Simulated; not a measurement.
# LuI2B4Br, r2SCAN: a self-consistent calculation at fixed positions

Program: an electronic-structure code (development build), plane waves with its own PAW datasets. The cell is a known structure type with other elements put in, then strained and with its atoms displaced. It was generated, and needn't be a real material.

## Input

Lengths are in Å, energies in eV and positions fractional. Keys for the starting density, mixing and convergence are left out.

```yaml
crystal:
  lattice:
    - [3.882579, -0.029774, -0.015688]
    - [-0.029774, 4.075767, -0.085373]
    - [-0.037252, -0.202718, 9.293048]
  atoms:
    - { symbol: Lu, position: [0.00544, 0.004624, 0.00526] }
    - { symbol: I, position: [0.552755, 0.498629, 0.728524] }
    - { symbol: I, position: [0.486684, 0.511842, 0.267695] }
    - { symbol: B, position: [0.481546, 0.971099, 0.841245] }
    - { symbol: B, position: [0.029914, 0.532916, 0.854657] }
    - { symbol: B, position: [0.493151, 0.973037, 0.151206] }
    - { symbol: B, position: [0.984665, 0.492923, 0.133488] }
    - { symbol: Br, position: [0.986545, 0.013201, 0.494161] }
kpoints:
  mp_grid: { grid: [5, 5, 2], shift: [0.5, 0.5, 0.0] }
magnetization:
  spin_polarized: false
scf:
  occupations: { method: cold, width: 0.0597 }
  lower_state_search: "off"
hamiltonian:
  pseudopotentials: { kind: paw }
  xc: r2scan
basis:
  ecutwfc: 500
```

## Result

- Free energy: -33207.4562 eV per cell, -4150.9320 eV per atom (its zero depends on the PAW datasets)
- Energy extrapolated to zero smearing: -33207.4570 eV per cell
- Valence electrons: 78
- k-points at the start of the run: 26
- Spin: not polarised

Electrons near each atom are the smooth valence density's integral over a sphere (radii in Å: Lu 1.40, I 1.40, B 1.15, Br 1.40). The spheres may overlap, only waves up to 11 Å⁻¹ are summed, and the values aren't ionic charges.

| Atom | Electrons |
|---|---|
| Lu 1 | 23.43 |
| I 2 | 15.21 |
| I 3 | 15.15 |
| B 4 | 2.65 |
| B 5 | 2.69 |
| B 6 | 2.69 |
| B 7 | 2.71 |
| Br 8 | 6.07 |

Long-wave Fourier components of the smooth valence density, as its integral over the cell times exp(-iG·r), in electrons:

| h k l | d, Å | Re | Im |
|---|---|---|---|
| 0 0 1 | 9.287 | 20.1 | -0.86 |
| 0 0 2 | 4.643 | -1.92 | -1.76 |
| 0 1 0 | 4.073 | -0.09 | 0.88 |
| 1 0 0 | 3.882 | 0.58 | 2.08 |
| 0 1 -1 | 3.790 | 17.4 | 1.06 |
| 0 1 1 | 3.672 | 18.3 | -0.56 |
| 1 0 -1 | 3.593 | 22.3 | -1.49 |
| 1 0 1 | 3.571 | 13.9 | -1.76 |
| 0 1 -2 | 3.129 | 40.9 | -1.23 |
| 0 0 3 | 3.095 | 16.6 | -2.30 |
| 0 1 2 | 2.999 | 38.4 | -2.03 |
| 1 0 -2 | 2.991 | 37.8 | -1.93 |
| 1 0 2 | 2.966 | 40.5 | -3.14 |
| 1 -1 0 | 2.832 | 32.6 | -1.21 |

This state isn't known to be the ground state.
